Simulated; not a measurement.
# C2Nb5, PBE: a self-consistent calculation at fixed positions

Program: an electronic-structure code (development build), plane waves with its own PAW datasets. The system is an isolated atom, molecule or cluster in a periodic box.

## Input

Lengths are in Å, energies in eV and positions fractional. Keys for the starting density, mixing and convergence are left out.

```yaml
crystal:
  lattice:
    - [14.397768, 0.0, 0.0]
    - [0.0, 14.397768, 0.0]
    - [0.0, 0.0, 14.397768]
  atoms:
    - { symbol: C, position: [0.5, 0.5, 0.5] }
    - { symbol: Nb, position: [0.5, 0.5, 0.649622721], spin: 1 }
    - { symbol: Nb, position: [0.649622721, 0.5, 0.5], spin: 1 }
    - { symbol: Nb, position: [0.350377279, 0.5, 0.5], spin: 1 }
    - { symbol: Nb, position: [0.5, 0.649622721, 0.5], spin: 1 }
    - { symbol: Nb, position: [0.5, 0.350377279, 0.5], spin: 1 }
    - { symbol: C, position: [0.649622721, 0.350377279, 0.5] }
kpoints:
  mp_grid: { grid: [1, 1, 1], shift: [0.0, 0.0, 0.0] }
magnetization:
  spin_polarized: true
scf:
  occupations: { method: fermi_dirac, width: 0.0834 }
hamiltonian:
  pseudopotentials: { kind: paw }
  xc: pbe
basis:
  ecutwfc: 420
```

## Result

- Free energy: -23242.8081 eV per cell, -3320.4012 eV per atom (its zero depends on the PAW datasets)
- Energy extrapolated to zero smearing: -23242.7202 eV per cell
- Valence electrons: 73
- k-points at the start of the run: 1
- Spin: collinear
- Total spin moment of the cell: about 1.4 μB

Electrons near each atom are the smooth valence density's integral over a sphere (radii in Å: C 1.06, Nb 1.40). The spheres may overlap, only waves up to 11 Å⁻¹ are summed, and the values aren't ionic charges. The spin moments are the program's own, from other spheres that don't overlap.

| Atom | Electrons | Spin moment, μB |
|---|---|---|
| C 1 | 3.96 | -0.05 |
| Nb 2 | 11.19 | -0.58 |
| Nb 3 | 11.26 | 0.22 |
| Nb 4 | 11.16 | 0.40 |
| Nb 5 | 11.16 | 0.40 |
| Nb 6 | 11.26 | 0.22 |
| C 7 | 3.44 | -0.09 |

Long-wave Fourier components of the smooth valence density, as its integral over the cell times exp(-iG·r), in electrons:

| h k l | d, Å | Re | Im |
|---|---|---|---|
| 0 0 1 | 14.398 | -65.5 | 10.2 |
| 0 1 0 | 14.398 | -58.7 | -3.36 |
| 1 0 0 | 14.398 | -58.7 | 3.36 |
| 0 1 1 | 10.181 | 52.0 | -6.48 |
| 0 1 -1 | 10.181 | 52.0 | 13.0 |
| 1 0 1 | 10.181 | 52.0 | -13.0 |
| 1 0 -1 | 10.181 | 52.0 | 6.48 |
| 1 1 0 | 10.181 | 48.9 | 0.00 |
| 1 -1 0 | 10.181 | 43.5 | -3.68 |
| 1 1 1 | 8.313 | -42.8 | 9.36 |
| 1 1 -1 | 8.313 | -42.8 | -9.36 |
| 1 -1 1 | 8.313 | -37.5 | 13.0 |
| 1 -1 -1 | 8.313 | -37.4 | -5.77 |
| 0 0 2 | 7.199 | 49.2 | -11.3 |

A later search on this cell and these settings reached a state 7.8 meV per atom lower, so the state above isn't the ground state.
